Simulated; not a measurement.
# Rh4Bi4, PBE: a self-consistent calculation at fixed positions

Program: an electronic-structure code (development build), plane waves with its own PAW datasets. The cell is a known structure type with other elements put in, then strained and with its atoms displaced. It was generated, and needn't be a real material.

## Input

Lengths are in Å, energies in eV and positions fractional. Keys for the starting density, mixing and convergence are left out.

```yaml
crystal:
  lattice:
    - [6.231023, -0.026182, -0.083871]
    - [-0.016933, 4.093257, -0.02929]
    - [-0.088821, -0.047963, 6.788461]
  atoms:
    - { symbol: Rh, position: [0.006035, 0.245159, 0.189825] }
    - { symbol: Rh, position: [0.499854, 0.747702, 0.693866] }
    - { symbol: Rh, position: [0.514456, 0.27462, 0.304049] }
    - { symbol: Rh, position: [0.996018, 0.770364, 0.790005] }
    - { symbol: Bi, position: [0.210764, 0.226244, 0.604898] }
    - { symbol: Bi, position: [0.302035, 0.751996, 0.111665] }
    - { symbol: Bi, position: [0.678268, 0.255399, 0.916814] }
    - { symbol: Bi, position: [0.795938, 0.755053, 0.399919] }
kpoints:
  mp_grid: { grid: [3, 5, 3], shift: [0.0, 0.5, 0.5] }
magnetization:
  spin_polarized: false
scf:
  occupations: { method: fermi_dirac }
  lower_state_search: "off"
hamiltonian:
  pseudopotentials: { kind: paw }
  xc: pbe
basis:
  ecutwfc: 420
```

## Result

- Free energy: -75198.5660 eV per cell, -9399.8208 eV per atom (its zero depends on the PAW datasets)
- Energy extrapolated to zero smearing: -75198.4755 eV per cell
- Valence electrons: 128
- k-points at the start of the run: 23
- Spin: not polarised

Electrons near each atom are the smooth valence density's integral over a sphere (radii in Å: Rh 1.40, Bi 1.40). The spheres may overlap, only waves up to 11 Å⁻¹ are summed, and the values aren't ionic charges.

| Atom | Electrons |
|---|---|
| Rh 1 | 16.19 |
| Rh 2 | 16.23 |
| Rh 3 | 16.29 |
| Rh 4 | 16.15 |
| Bi 5 | 12.90 |
| Bi 6 | 12.89 |
| Bi 7 | 12.90 |
| Bi 8 | 12.91 |

Long-wave Fourier components of the smooth valence density, as its integral over the cell times exp(-iG·r), in electrons:

| h k l | d, Å | Re | Im |
|---|---|---|---|
| 0 0 1 | 6.786 | -0.54 | -1.03 |
| 1 0 0 | 6.229 | -2.80 | 0.44 |
| 1 0 -1 | 4.651 | 4.92 | -0.25 |
| 1 0 1 | 4.529 | 7.79 | 0.24 |
| 0 1 0 | 4.093 | 1.50 | 0.16 |
| 0 1 -1 | 3.527 | 23.7 | -6.08 |
| 0 1 1 | 3.483 | -24.2 | 0.33 |
| 1 -1 0 | 3.434 | 4.69 | -2.67 |
| 1 1 0 | 3.407 | 4.09 | -0.40 |
| 0 0 2 | 3.393 | -26.2 | -3.89 |
| 2 0 0 | 3.115 | 18.5 | -3.13 |
| 1 1 -1 | 3.078 | 24.0 | 2.54 |
| 1 -1 -1 | 3.067 | -26.1 | -1.20 |
| 1 -1 1 | 3.061 | -22.3 | 2.98 |

This state isn't known to be the ground state.
